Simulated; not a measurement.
# YI, revPBE: a self-consistent calculation at fixed positions

Program: an electronic-structure code (development build), plane waves with its own PAW datasets. The cell is a known structure type with other elements put in, at an estimated volume. It was generated, and needn't be a real material.

## Input

Lengths are in Å, energies in eV and positions fractional. Keys for the starting density, mixing and convergence are left out.

```yaml
crystal:
  lattice:
    - [0.0, 3.114706, 3.114706]
    - [3.114706, 0.0, 3.114706]
    - [3.114706, 3.114706, 0.0]
  atoms:
    - { symbol: "Y", position: [0.0, 0.0, 0.0] }
    - { symbol: I, position: [0.5, 0.5, 0.5] }
kpoints:
  mp_grid: { grid: [5, 5, 5], shift: [0.0, 0.0, 0.0] }
magnetization:
  spin_polarized: false
scf:
  occupations: { method: fermi_dirac }
  lower_state_search: "off"
hamiltonian:
  pseudopotentials: { kind: paw }
  xc: revpbe
basis:
  ecutwfc: 420
```

## Result

- Free energy: -11373.6615 eV per cell, -5686.8307 eV per atom (its zero depends on the PAW datasets)
- Energy extrapolated to zero smearing: -11373.6240 eV per cell
- Valence electrons: 28
- k-points at the start of the run: 10
- Spin: not polarised

Electrons near each atom are the smooth valence density's integral over a sphere (radii in Å: Y 1.40, I 1.40). The spheres may overlap, only waves up to 11 Å⁻¹ are summed, and the values aren't ionic charges.

| Atom | Electrons |
|---|---|
| Y 1 | 8.93 |
| I 2 | 15.19 |

Long-wave Fourier components of the smooth valence density, as its integral over the cell times exp(-iG·r), in electrons:

| h k l | d, Å | Re | Im |
|---|---|---|---|
| 0 0 1 | 3.597 | -5.26 | 0.00 |
| 0 1 0 | 3.597 | -5.26 | 0.00 |
| 1 0 0 | 3.597 | -5.26 | 0.00 |
| 1 1 1 | 3.597 | -5.26 | 0.00 |
| 0 1 1 | 3.115 | 15.8 | 0.00 |
| 1 0 1 | 3.115 | 15.8 | 0.00 |
| 1 1 0 | 3.115 | 15.8 | 0.00 |
| 0 1 -1 | 2.202 | 10.8 | 0.00 |
| 1 0 -1 | 2.202 | 10.8 | 0.00 |
| 1 1 2 | 2.202 | 10.8 | 0.00 |
| 1 2 1 | 2.202 | 10.8 | 0.00 |
| 1 -1 0 | 2.202 | 10.8 | 0.00 |
| 2 1 1 | 2.202 | 10.8 | 0.00 |
| 0 1 2 | 1.878 | -3.43 | 0.00 |

This state isn't known to be the ground state.
